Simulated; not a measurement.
# Pd3Cm, PBE: a self-consistent calculation at fixed positions

Program: an electronic-structure code (development build), plane waves with its own PAW datasets. The cell is strained, with displaced atoms. It was generated, and needn't be a real material.

## Input

Lengths are in Å, energies in eV and positions fractional. Keys for the starting density, mixing and convergence are left out.

```yaml
crystal:
  lattice:
    - [4.092138, 0.012308, 0.010577]
    - [0.012308, 4.148792, -0.015639]
    - [0.010577, -0.015639, 4.083366]
  atoms:
    - { symbol: Pd, position: [0.943071, 0.52842, 0.483639] }
    - { symbol: Pd, position: [0.480943, 0.955026, 0.600719] }
    - { symbol: Pd, position: [0.507324, 0.54286, 0.941558] }
    - { symbol: Cm, position: [0.039914, 0.042464, 0.027951] }
kpoints:
  mp_grid: { grid: [5, 4, 5], shift: [0.0, 0.0, 0.0] }
magnetization:
  spin_polarized: false
scf:
  occupations: { method: fermi_dirac }
  lower_state_search: "off"
hamiltonian:
  pseudopotentials: { kind: paw }
  xc: pbe
basis:
  ecutwfc: 420
```

## Result

- Free energy: -37109.1291 eV per cell, -9277.2823 eV per atom (its zero depends on the PAW datasets)
- Energy extrapolated to zero smearing: -37108.7694 eV per cell
- Valence electrons: 72
- k-points at the start of the run: 51
- Spin: not polarised

Electrons near each atom are the smooth valence density's integral over a sphere (radii in Å: Pd 1.40, Cm 1.40). The spheres may overlap, only waves up to 11 Å⁻¹ are summed, and the values aren't ionic charges.

| Atom | Electrons |
|---|---|
| Pd 1 | 17.40 |
| Pd 2 | 17.71 |
| Pd 3 | 17.66 |
| Cm 4 | 15.72 |

Long-wave Fourier components of the smooth valence density, as its integral over the cell times exp(-iG·r), in electrons:

| h k l | d, Å | Re | Im |
|---|---|---|---|
| 0 1 0 | 4.149 | -1.93 | 6.94 |
| 1 0 0 | 4.092 | -2.81 | 0.79 |
| 0 0 1 | 4.083 | 0.03 | 9.77 |
| 1 1 0 | 2.922 | -2.72 | -14.7 |
| 0 1 -1 | 2.921 | 4.15 | -6.30 |
| 1 -1 0 | 2.905 | -0.60 | -1.32 |
| 0 1 1 | 2.899 | -2.19 | -1.98 |
| 1 0 1 | 2.898 | -2.58 | -18.0 |
| 1 0 -1 | 2.883 | -3.86 | 8.70 |
| 1 1 -1 | 2.378 | 28.0 | 0.42 |
| 1 -1 1 | 2.377 | 28.8 | 2.92 |
| 1 1 1 | 2.374 | 32.7 | -3.68 |
| 1 -1 -1 | 2.357 | 32.6 | 8.09 |
| 0 2 0 | 2.074 | 25.6 | -5.48 |

This state isn't known to be the ground state.
